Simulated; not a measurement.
# Pb4O2F2Cl2, PBE: a self-consistent calculation at fixed positions

Program: an electronic-structure code (development build), plane waves with its own PAW datasets. The cell is disordered. It was generated, and needn't be a real material.

## Input

Lengths are in Å, energies in eV and positions fractional. Keys for the starting density, mixing and convergence are left out.

```yaml
crystal:
  lattice:
    - [5.276773, -0.202282, 0.246144]
    - [0.109491, 6.871114, -0.002675]
    - [0.990545, 0.476731, 6.092384]
  atoms:
    - { symbol: Pb, position: [0.290637, 0.199106, 0.447516] }
    - { symbol: Pb, position: [0.758839, 0.75131, 0.905592] }
    - { symbol: Pb, position: [0.326882, 0.674575, 0.544627] }
    - { symbol: Pb, position: [0.504398, 0.299118, 0.901587] }
    - { symbol: O, position: [0.250449, 0.795689, 0.125769] }
    - { symbol: O, position: [0.086686, 0.508917, 0.088109] }
    - { symbol: F, position: [0.265846, 0.963183, 0.821913] }
    - { symbol: F, position: [0.688177, 0.981816, 0.549165] }
    - { symbol: Cl, position: [0.906475, 0.148064, 0.151877] }
    - { symbol: Cl, position: [0.840795, 0.469555, 0.469185] }
kpoints:
  mp_grid: { grid: [4, 3, 3], shift: [0.5, 0.5, 0.5] }
magnetization:
  spin_polarized: false
scf:
  occupations: { method: fermi_dirac }
  lower_state_search: "off"
hamiltonian:
  pseudopotentials: { kind: paw }
  xc: pbe
basis:
  ecutwfc: 420
```

## Result

- Free energy: -52530.2920 eV per cell, -5253.0292 eV per atom (its zero depends on the PAW datasets)
- Energy extrapolated to zero smearing: -52530.2077 eV per cell
- Valence electrons: 96
- k-points at the start of the run: 18
- Spin: not polarised

Electrons near each atom are the smooth valence density's integral over a sphere (radii in Å: Pb 1.40, O 0.95, F 0.96, Cl 1.28). The spheres may overlap, only waves up to 11 Å⁻¹ are summed, and the values aren't ionic charges.

| Atom | Electrons |
|---|---|
| Pb 1 | 11.77 |
| Pb 2 | 11.71 |
| Pb 3 | 11.78 |
| Pb 4 | 11.80 |
| O 5 | 5.26 |
| O 6 | 5.29 |
| F 7 | 6.60 |
| F 8 | 6.61 |
| Cl 9 | 6.11 |
| Cl 10 | 6.15 |

Long-wave Fourier components of the smooth valence density, as its integral over the cell times exp(-iG·r), in electrons:

| h k l | d, Å | Re | Im |
|---|---|---|---|
| 0 1 0 | 6.845 | 1.61 | 1.85 |
| 0 0 1 | 6.040 | -0.07 | 7.61 |
| 1 0 0 | 5.173 | -8.74 | -10.0 |
| 0 1 1 | 4.734 | -8.12 | 6.74 |
| 1 0 1 | 4.400 | 0.25 | -4.59 |
| 0 1 -1 | 4.348 | 5.68 | -0.28 |
| 1 -1 0 | 4.207 | -1.55 | -4.63 |
| 1 1 0 | 4.051 | -4.97 | 3.62 |
| 1 1 1 | 3.751 | -1.24 | 2.37 |
| 1 -1 1 | 3.654 | 12.1 | -4.52 |
| 1 0 -1 | 3.583 | 8.62 | 19.1 |
| 0 2 0 | 3.423 | -12.4 | -3.15 |
| 1 -1 -1 | 3.281 | -4.19 | -16.3 |
| 0 2 1 | 3.093 | -13.3 | 11.4 |

This state isn't known to be the ground state.
